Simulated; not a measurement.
# CsHgN3O6, r2SCAN: a self-consistent calculation at fixed positions

Program: an electronic-structure code (development build), plane waves with its own PAW datasets. The cell is a known structure type with other elements put in, then strained and with its atoms displaced. It was generated, and needn't be a real material.

## Input

Lengths are in Å, energies in eV and positions fractional. Keys for the starting density, mixing and convergence are left out.

```yaml
crystal:
  lattice:
    - [5.479234, -0.10353, 0.027327]
    - [-0.10353, 5.386831, 0.035375]
    - [0.027327, 0.035375, 5.339589]
  atoms:
    - { symbol: Cs, position: [0.996397, 0.997622, 0.992809] }
    - { symbol: Hg, position: [0.497464, 0.50492, 0.493075] }
    - { symbol: "N", position: [0.997366, 0.497381, 0.497165] }
    - { symbol: "N", position: [0.505235, 0.995358, 0.506996] }
    - { symbol: "N", position: [0.502666, 0.508399, 0.99142] }
    - { symbol: O, position: [0.999813, 0.238045, 0.497496] }
    - { symbol: O, position: [0.003648, 0.770854, 0.502792] }
    - { symbol: O, position: [0.498725, 0.992093, 0.23212] }
    - { symbol: O, position: [0.495769, 0.990914, 0.761119] }
    - { symbol: O, position: [0.239965, 0.50248, 0.001413] }
    - { symbol: O, position: [0.757811, 0.492075, 0.001415] }
kpoints:
  mp_grid: { grid: [4, 4, 4], shift: [0.0, 0.0, 0.5] }
magnetization:
  spin_polarized: false
scf:
  occupations: { method: gaussian, width: 0.0806 }
  lower_state_search: "off"
hamiltonian:
  pseudopotentials: { kind: paw }
  xc: r2scan
basis:
  ecutwfc: 500
```

## Result

- Free energy: -24053.9296 eV per cell, -2186.7209 eV per atom (its zero depends on the PAW datasets)
- Energy extrapolated to zero smearing: -24053.9070 eV per cell
- Valence electrons: 80
- k-points at the start of the run: 32
- Spin: not polarised

Electrons near each atom are the smooth valence density's integral over a sphere (radii in Å: Cs 1.40, Hg 1.40, N 1.02, O 0.95). The spheres may overlap, only waves up to 11 Å⁻¹ are summed, and the values aren't ionic charges.

| Atom | Electrons |
|---|---|
| Cs 1 | 6.73 |
| Hg 2 | 18.46 |
| N 3 | 4.93 |
| N 4 | 5.04 |
| N 5 | 4.98 |
| O 6 | 5.57 |
| O 7 | 5.48 |
| O 8 | 5.48 |
| O 9 | 5.63 |
| O 10 | 5.52 |
| O 11 | 5.57 |

Long-wave Fourier components of the smooth valence density, as its integral over the cell times exp(-iG·r), in electrons:

| h k l | d, Å | Re | Im |
|---|---|---|---|
| 1 0 0 | 5.476 | -14.4 | -0.14 |
| 0 1 0 | 5.383 | -13.9 | 1.29 |
| 0 0 1 | 5.339 | -14.0 | -0.22 |
| 1 -1 0 | 3.914 | 5.99 | 1.50 |
| 1 0 1 | 3.843 | 5.52 | 0.64 |
| 0 1 1 | 3.817 | 5.44 | 0.62 |
| 1 0 -1 | 3.803 | 5.30 | -0.13 |
| 1 1 0 | 3.768 | 6.60 | -1.14 |
| 0 1 -1 | 3.766 | 5.77 | -1.23 |
| 1 -1 -1 | 3.160 | -2.75 | -0.32 |
| 1 -1 1 | 3.153 | -2.35 | -0.83 |
| 1 1 1 | 3.103 | -2.27 | -0.18 |
| 1 1 -1 | 3.054 | -2.25 | 0.33 |
| 2 0 0 | 2.738 | 30.3 | 0.26 |

This state isn't known to be the ground state.
